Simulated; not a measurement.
# Cl6K2Ti, r2SCAN: a self-consistent calculation at fixed positions

Program: an electronic-structure code (development build), plane waves with its own PAW datasets. The cell is a slab in vacuum. It was generated, and needn't be a real material.

## Input

Lengths are in Å, energies in eV and positions fractional. Keys for the starting density, mixing and convergence are left out.

```yaml
crystal:
  lattice:
    - [6.779231, 0.0, 0.0]
    - [2.8e-05, 9.580344, 0.0]
    - [0.0, 0.0, 18.83247683]
  atoms:
    - { symbol: Cl, position: [0.35563, 0.126005, 0.53955295] }
    - { symbol: Cl, position: [0.865453, 0.623026, 0.54697298] }
    - { symbol: Cl, position: [0.391816, 0.618438, 0.54865204] }
    - { symbol: Cl, position: [0.888086, 0.123298, 0.54081921] }
    - { symbol: Cl, position: [0.11817, 0.360089, 0.45134796] }
    - { symbol: Cl, position: [0.126249, 0.880325, 0.45505623] }
    - { symbol: K, position: [0.628346, 0.375606, 0.45300335] }
    - { symbol: K, position: [0.617655, 0.861424, 0.456177] }
    - { symbol: Ti, position: [0.131155, 0.124147, 0.45514395] }
kpoints:
  mp_grid: { grid: [3, 2, 1], shift: [0.5, 0.0, 0.0] }
magnetization:
  spin_polarized: false
scf:
  occupations: { method: fermi_dirac }
  lower_state_search: "off"
hamiltonian:
  pseudopotentials: { kind: paw }
  xc: r2scan
efield:
  axis: 3
  dipole_correction: true
  amplitude: -0.288
basis:
  ecutwfc: 500
```

## Result

- Free energy: -12103.0003 eV per cell, -1344.7778 eV per atom (its zero depends on the PAW datasets)
- Energy extrapolated to zero smearing: -12102.8826 eV per cell
- Valence electrons: 72
- k-points at the start of the run: 4
- Spin: not polarised

Electrons near each atom are the smooth valence density's integral over a sphere (radii in Å: Cl 1.28, K 1.40, Ti 1.40). The spheres may overlap, only waves up to 11 Å⁻¹ are summed, and the values aren't ionic charges.

| Atom | Electrons |
|---|---|
| Cl 1 | 6.24 |
| Cl 2 | 6.06 |
| Cl 3 | 6.06 |
| Cl 4 | 6.21 |
| Cl 5 | 6.23 |
| Cl 6 | 6.20 |
| K 7 | 7.78 |
| K 8 | 7.78 |
| Ti 9 | 11.06 |

Long-wave Fourier components of the smooth valence density, as its integral over the cell times exp(-iG·r), in electrons:

| h k l | d, Å | Re | Im |
|---|---|---|---|
| 0 0 1 | 18.832 | -67.9 | -4.16 |
| 0 1 0 | 9.580 | 7.35 | -7.72 |
| 0 0 2 | 9.416 | 56.8 | 7.74 |
| 0 1 1 | 8.539 | -9.94 | 4.87 |
| 0 1 -1 | 8.539 | -4.41 | 9.92 |
| 1 0 0 | 6.779 | 5.47 | -5.87 |
| 0 1 2 | 6.716 | 11.6 | -1.89 |
| 0 1 -2 | 6.716 | 1.69 | -11.1 |
| 1 0 1 | 6.378 | -6.81 | 3.92 |
| 1 0 -1 | 6.378 | -3.40 | 7.05 |
| 0 0 3 | 6.277 | -40.9 | -10.3 |
| 1 1 0 | 5.534 | -0.14 | -13.9 |
| 1 -1 0 | 5.534 | 12.9 | -0.45 |
| 1 0 2 | 5.502 | 7.15 | -1.68 |

This state isn't known to be the ground state.
